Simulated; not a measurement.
# Hg6Si2O7, r2SCAN: a self-consistent calculation at fixed positions

Program: an electronic-structure code (development build), plane waves with its own PAW datasets. The cell is strained, with displaced atoms. It was generated, and needn't be a real material.

## Input

Lengths are in Å, energies in eV and positions fractional. Keys for the starting density, mixing and convergence are left out.

```yaml
crystal:
  lattice:
    - [5.826546, 3.589242, -0.18465]
    - [5.903775, -3.70748, 0.064238]
    - [2.270421, 0.158091, -5.523015]
  atoms:
    - { symbol: Hg, position: [0.114074, 0.108085, 0.956118] }
    - { symbol: Hg, position: [0.89162, 0.884073, 0.049659] }
    - { symbol: Hg, position: [0.358757, 0.868441, 0.423793] }
    - { symbol: Hg, position: [0.12198, 0.648505, 0.580128] }
    - { symbol: Hg, position: [0.638744, 0.129861, 0.578381] }
    - { symbol: Hg, position: [0.873792, 0.363631, 0.429003] }
    - { symbol: Si, position: [0.648528, 0.649468, 0.890518] }
    - { symbol: Si, position: [0.356379, 0.345573, 0.100627] }
    - { symbol: O, position: [0.315767, 0.303548, 0.887858] }
    - { symbol: O, position: [0.688705, 0.703219, 0.11123] }
    - { symbol: O, position: [0.471151, 0.152885, 0.273065] }
    - { symbol: O, position: [0.856895, 0.524909, 0.723181] }
    - { symbol: O, position: [0.518652, 0.858516, 0.727082] }
    - { symbol: O, position: [0.148501, 0.47909, 0.272684] }
    - { symbol: O, position: [0.501854, 0.503174, 0.992093] }
kpoints:
  mp_grid: { grid: [3, 3, 4], shift: [0.0, 0.0, 0.5] }
magnetization:
  spin_polarized: false
scf:
  occupations: { method: fermi_dirac }
  lower_state_search: "off"
hamiltonian:
  pseudopotentials: { kind: paw }
  xc: r2scan
basis:
  ecutwfc: 500
```

## Result

- Free energy: -88225.7156 eV per cell, -5881.7144 eV per atom (its zero depends on the PAW datasets)
- Energy extrapolated to zero smearing: -88225.7156 eV per cell
- Valence electrons: 170
- k-points at the start of the run: 18
- Spin: not polarised

Electrons near each atom are the smooth valence density's integral over a sphere (radii in Å: Hg 1.40, Si 1.40, O 0.95). The spheres may overlap, only waves up to 11 Å⁻¹ are summed, and the values aren't ionic charges.

| Atom | Electrons |
|---|---|
| Hg 1 | 18.61 |
| Hg 2 | 18.64 |
| Hg 3 | 18.62 |
| Hg 4 | 18.67 |
| Hg 5 | 18.61 |
| Hg 6 | 18.64 |
| Si 7 | 8.56 |
| Si 8 | 8.85 |
| O 9 | 5.90 |
| O 10 | 5.84 |
| O 11 | 5.91 |
| O 12 | 5.98 |
| O 13 | 5.86 |
| O 14 | 5.94 |
| O 15 | 6.04 |

Long-wave Fourier components of the smooth valence density, as the integral over the cell of the density times exp(-iG·r), in electrons:

| h k l | d, Å | Re | Im |
|---|---|---|---|
| 0 1 0 | 6.168 | 12.0 | 1.63 |
| 1 0 0 | 5.916 | 11.7 | -0.63 |
| 0 0 1 | 5.490 | -13.1 | 0.84 |
| 1 1 0 | 5.398 | -6.14 | 0.42 |
| 1 1 1 | 4.932 | -8.76 | 1.01 |
| 1 0 1 | 4.704 | 10.2 | -1.19 |
| 0 1 1 | 4.489 | 12.5 | -0.26 |
| 0 1 -1 | 3.799 | 11.7 | 0.32 |
| 1 -1 0 | 3.642 | -20.3 | -3.02 |
| 1 0 -1 | 3.574 | 10.7 | -0.41 |
| 1 2 1 | 3.341 | -4.23 | -3.14 |
| 2 1 1 | 3.338 | -2.70 | 0.93 |
| 1 2 0 | 3.285 | 0.57 | 0.89 |
| 1 1 -1 | 3.264 | 5.56 | 0.10 |

This state isn't known to be the ground state.
